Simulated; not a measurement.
# SrGaNSi, PBE: a self-consistent calculation at fixed positions

Program: an electronic-structure code (development build), plane waves with its own PAW datasets. The cell is a known structure type with other elements put in, at an estimated volume. It was generated, and needn't be a real material.

## Input

Lengths are in Å, energies in eV and positions fractional. Keys for the starting density, mixing and convergence are left out.

```yaml
crystal:
  lattice:
    - [2.084703, 3.61081, 0.0]
    - [-2.084703, 3.61081, 0.0]
    - [0.0, 0.0, 4.98017]
  atoms:
    - { symbol: Sr, position: [0.0, 0.0, 0.0] }
    - { symbol: Ga, position: [0.6667, 0.6666, 0.5494] }
    - { symbol: "N", position: [0.6667, 0.6666, 0.9031] }
    - { symbol: Si, position: [0.3333, 0.3334, 0.4444] }
kpoints:
  mp_grid: { grid: [5, 5, 4], shift: [0.0, 0.0, 0.5] }
magnetization:
  spin_polarized: false
scf:
  occupations: { method: fermi_dirac }
  lower_state_search: "off"
hamiltonian:
  pseudopotentials: { kind: paw }
  xc: pbe
basis:
  ecutwfc: 420
```

## Result

- Free energy: -8346.6819 eV per cell, -2086.6705 eV per atom (its zero depends on the PAW datasets)
- Energy extrapolated to zero smearing: -8346.6437 eV per cell
- Valence electrons: 32
- k-points at the start of the run: 30
- Spin: not polarised

Electrons near each atom are the smooth valence density's integral over a sphere (radii in Å: Sr 1.40, Ga 1.40, N 1.02, Si 1.40). The spheres may overlap, only waves up to 11 Å⁻¹ are summed, and the values aren't ionic charges.

| Atom | Electrons |
|---|---|
| Sr 1 | 8.18 |
| Ga 2 | 12.80 |
| N 3 | 4.85 |
| Si 4 | 3.25 |

Long-wave Fourier components of the smooth valence density, as its integral over the cell times exp(-iG·r), in electrons:

| h k l | d, Å | Re | Im |
|---|---|---|---|
| 0 0 1 | 4.980 | -2.05 | 5.02 |
| 0 1 0 | 3.611 | -2.13 | 10.7 |
| 1 1 0 | 3.611 | -2.12 | -10.7 |
| 1 0 0 | 3.611 | -2.12 | 10.7 |
| 0 1 1 | 2.923 | 3.51 | -6.29 |
| 0 1 -1 | 2.923 | 12.2 | -1.98 |
| 1 0 1 | 2.923 | 3.51 | -6.29 |
| 1 0 -1 | 2.923 | 12.2 | -1.98 |
| 1 1 1 | 2.923 | 12.2 | 1.98 |
| 1 1 -1 | 2.923 | 3.51 | 6.29 |
| 0 0 2 | 2.490 | 11.8 | -1.52 |
| 1 2 0 | 2.085 | 11.8 | 0.01 |
| 1 -1 0 | 2.085 | 11.8 | -0.01 |
| 2 1 0 | 2.085 | 11.8 | 0.00 |

This state isn't known to be the ground state.
